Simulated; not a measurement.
# N4S4Sr2C4, a composed functional: a self-consistent calculation at fixed positions

Program: an electronic-structure code (development build), plane waves with its own PAW datasets. The cell is strained, with displaced atoms. It was generated, and needn't be a real material. It carries a charge of -1 e.

## Input

Lengths are in Å, energies in eV and positions fractional. Keys for the starting density, mixing and convergence are left out.

```yaml
crystal:
  lattice:
    - [4.941028, 3.349146, -0.000338]
    - [4.962609, -3.381229, 0.051423]
    - [0.142956, 0.063379, -8.331761]
  atoms:
    - { symbol: "N", position: [0.727267, 0.159844, 0.448967] }
    - { symbol: "N", position: [0.835432, 0.281163, 0.052993] }
    - { symbol: "N", position: [0.269195, 0.838087, 0.552851] }
    - { symbol: "N", position: [0.160884, 0.72594, 0.945417] }
    - { symbol: S, position: [0.24058, 0.352447, 0.330138] }
    - { symbol: S, position: [0.64493, 0.756573, 0.171983] }
    - { symbol: S, position: [0.755168, 0.648433, 0.67877] }
    - { symbol: S, position: [0.346489, 0.244922, 0.822692] }
    - { symbol: Sr, position: [0.097883, 0.895347, 0.254926] }
    - { symbol: Sr, position: [0.904259, 0.10096, 0.746114] }
    - { symbol: C, position: [0.52441, 0.243088, 0.392557] }
    - { symbol: C, position: [0.759646, 0.483063, 0.106728] }
    - { symbol: C, position: [0.475982, 0.75431, 0.602729] }
    - { symbol: C, position: [0.239727, 0.528021, 0.898762] }
kpoints:
  mp_grid: { grid: [3, 3, 2], shift: [0.0, 0.0, 0.5] }
magnetization:
  spin_polarized: false
scf:
  occupations: { method: fermi_dirac, width: 0.0841 }
  lower_state_search: "off"
hamiltonian:
  pseudopotentials: { kind: paw }
  xc: { exchange: r2scan, correlation: pbesol }
total_charge: -1
basis:
  ecutwfc: 500
```

## Result

- Free energy: -13312.4237 eV per cell, -950.8874 eV per atom (its zero depends on the PAW datasets)
- Energy extrapolated to zero smearing: -13312.3468 eV per cell
- Valence electrons: 81
- k-points at the start of the run: 9
- Spin: not polarised

Electrons near each atom are the smooth valence density's integral over a sphere (radii in Å: N 1.02, S 1.32, Sr 1.40, C 1.06). The spheres may overlap, only waves up to 11 Å⁻¹ are summed, and the values aren't ionic charges.

| Atom | Electrons |
|---|---|
| N 1 | 5.26 |
| N 2 | 5.29 |
| N 3 | 5.26 |
| N 4 | 5.38 |
| S 5 | 5.66 |
| S 6 | 5.76 |
| S 7 | 5.63 |
| S 8 | 5.61 |
| Sr 9 | 7.99 |
| Sr 10 | 8.00 |
| C 11 | 4.61 |
| C 12 | 4.75 |
| C 13 | 4.59 |
| C 14 | 4.78 |

Long-wave Fourier components of the smooth valence density, as the integral over the cell of the density times exp(-iG·r), in electrons:

| h k l | d, Å | Re | Im |
|---|---|---|---|
| 0 0 1 | 8.332 | -0.55 | 0.13 |
| 0 1 0 | 5.583 | 3.65 | 0.40 |
| 1 0 0 | 5.549 | 4.57 | -0.15 |
| 1 1 0 | 4.951 | 14.0 | -0.15 |
| 1 0 1 | 4.660 | 7.72 | 0.53 |
| 0 1 -1 | 4.651 | -8.70 | 0.21 |
| 0 1 1 | 4.626 | -8.18 | 0.50 |
| 1 0 -1 | 4.578 | 7.20 | 0.07 |
| 1 1 1 | 4.279 | -0.32 | -0.29 |
| 1 1 -1 | 4.234 | -1.09 | -0.41 |
| 0 0 2 | 4.166 | -5.35 | 0.14 |
| 1 -1 0 | 3.365 | -2.39 | -0.11 |
| 1 0 2 | 3.363 | 7.57 | 0.20 |
| 0 1 -2 | 3.348 | -17.2 | -0.12 |

This state isn't known to be the ground state.
